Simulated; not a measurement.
# YAu, r2SCAN: a self-consistent calculation at fixed positions

Program: an electronic-structure code (development build), plane waves with its own PAW datasets. The cell is a known structure type with other elements put in, at an estimated volume. It was generated, and needn't be a real material.

## Input

Lengths are in Å, energies in eV and positions fractional. Keys for the starting density, mixing and convergence are left out.

```yaml
crystal:
  lattice:
    - [3.619364, 0.0, 0.0]
    - [0.0, 3.619364, 0.0]
    - [0.0, 0.0, 3.619364]
  atoms:
    - { symbol: "Y", position: [0.5, 0.5, 0.5] }
    - { symbol: Au, position: [0.0, 0.0, 0.0] }
kpoints:
  mp_grid: { grid: [5, 5, 5], shift: [0.0, 0.0, 0.0] }
magnetization:
  spin_polarized: false
scf:
  occupations: { method: fermi_dirac }
  lower_state_search: "off"
hamiltonian:
  pseudopotentials: { kind: paw }
  xc: r2scan
basis:
  ecutwfc: 500
```

## Result

- Free energy: -17025.1461 eV per cell, -8512.5730 eV per atom (its zero depends on the PAW datasets)
- Energy extrapolated to zero smearing: -17025.1322 eV per cell
- Valence electrons: 30
- k-points at the start of the run: 10
- Spin: not polarised

Electrons near each atom are the smooth valence density's integral over a sphere (radii in Å: Y 1.40, Au 1.40). The spheres may overlap, only waves up to 11 Å⁻¹ are summed, and the values aren't ionic charges.

| Atom | Electrons |
|---|---|
| Y 1 | 8.78 |
| Au 2 | 17.90 |

Long-wave Fourier components of the smooth valence density, as its integral over the cell times exp(-iG·r), in electrons:

| h k l | d, Å | Re | Im |
|---|---|---|---|
| 0 0 1 | 3.619 | 7.30 | 0.00 |
| 0 1 0 | 3.619 | 7.30 | 0.00 |
| 1 0 0 | 3.619 | 7.30 | 0.00 |
| 0 1 1 | 2.559 | 14.2 | 0.00 |
| 0 1 -1 | 2.559 | 14.2 | 0.00 |
| 1 0 1 | 2.559 | 14.2 | 0.00 |
| 1 0 -1 | 2.559 | 14.2 | 0.00 |
| 1 1 0 | 2.559 | 14.2 | 0.00 |
| 1 -1 0 | 2.559 | 14.2 | 0.00 |
| 1 1 1 | 2.090 | 4.28 | 0.00 |
| 1 1 -1 | 2.090 | 4.28 | 0.00 |
| 1 -1 1 | 2.090 | 4.28 | 0.00 |
| 1 -1 -1 | 2.090 | 4.28 | 0.00 |
| 0 0 2 | 1.810 | 8.07 | 0.00 |

This state isn't known to be the ground state.
